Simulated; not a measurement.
# Hg2Pr2Cs2S6, PBE: a self-consistent calculation at fixed positions

Program: an electronic-structure code (development build), plane waves with its own PAW datasets. The cell is a known structure type with other elements put in, then strained and with its atoms displaced. It was generated, and needn't be a real material.

## Input

Lengths are in Å, energies in eV and positions fractional. Keys for the starting density, mixing and convergence are left out.

```yaml
crystal:
  lattice:
    - [4.20689, -0.01728, -0.003863]
    - [2.134791, -7.587769, 0.003431]
    - [0.01001, 0.007661, -10.956932]
  atoms:
    - { symbol: Hg, position: [0.420181, 0.109519, 0.739677] }
    - { symbol: Hg, position: [0.515001, 0.915097, 0.241151] }
    - { symbol: Pr, position: [0.978181, 0.008006, 0.002758] }
    - { symbol: Pr, position: [0.994115, 0.994934, 0.527249] }
    - { symbol: Cs, position: [0.787474, 0.513064, 0.752498] }
    - { symbol: Cs, position: [0.29584, 0.492513, 0.254231] }
    - { symbol: S, position: [0.39062, 0.253747, 0.952858] }
    - { symbol: S, position: [0.628811, 0.751692, 0.440134] }
    - { symbol: S, position: [0.664186, 0.74236, 0.041923] }
    - { symbol: S, position: [0.380217, 0.253316, 0.546228] }
    - { symbol: S, position: [0.072265, 0.869597, 0.751804] }
    - { symbol: S, position: [0.971641, 0.111225, 0.248968] }
kpoints:
  mp_grid: { grid: [5, 3, 2], shift: [0.5, 0.5, 0.5] }
magnetization:
  spin_polarized: false
scf:
  occupations: { method: fermi_dirac }
  lower_state_search: "off"
hamiltonian:
  pseudopotentials: { kind: paw }
  xc: pbe
basis:
  ecutwfc: 420
```

## Result

- Free energy: -58263.2760 eV per cell, -4855.2730 eV per atom (its zero depends on the PAW datasets)
- Energy extrapolated to zero smearing: -58262.7581 eV per cell
- Valence electrons: 120
- k-points at the start of the run: 15
- Spin: not polarised

Electrons near each atom are the smooth valence density's integral over a sphere (radii in Å: Hg 1.40, Pr 1.40, Cs 1.40, S 1.32). The spheres may overlap, only waves up to 11 Å⁻¹ are summed, and the values aren't ionic charges.

| Atom | Electrons |
|---|---|
| Hg 1 | 18.67 |
| Hg 2 | 18.70 |
| Pr 3 | 10.38 |
| Pr 4 | 10.40 |
| Cs 5 | 6.70 |
| Cs 6 | 6.69 |
| S 7 | 5.29 |
| S 8 | 5.30 |
| S 9 | 5.27 |
| S 10 | 5.35 |
| S 11 | 5.33 |
| S 12 | 5.37 |

Long-wave Fourier components of the smooth valence density, as its integral over the cell times exp(-iG·r), in electrons:

| h k l | d, Å | Re | Im |
|---|---|---|---|
| 0 0 1 | 10.957 | 0.21 | 1.51 |
| 0 1 0 | 7.579 | 44.7 | -1.73 |
| 0 1 -1 | 6.237 | -18.5 | 1.00 |
| 0 1 1 | 6.229 | 18.3 | 0.17 |
| 0 0 2 | 5.479 | -21.3 | -6.22 |
| 0 1 -2 | 4.443 | -4.11 | 7.57 |
| 0 1 2 | 4.437 | -6.47 | -5.55 |
| 1 1 0 | 4.062 | -17.5 | -1.73 |
| 1 0 0 | 4.045 | -16.3 | -4.36 |
| 1 1 1 | 3.811 | -6.77 | -1.74 |
| 1 1 -1 | 3.807 | 6.83 | 1.74 |
| 1 0 1 | 3.797 | 5.92 | 6.82 |
| 1 0 -1 | 3.792 | -4.81 | -2.45 |
| 0 2 0 | 3.789 | 19.0 | -2.02 |

This state isn't known to be the ground state.
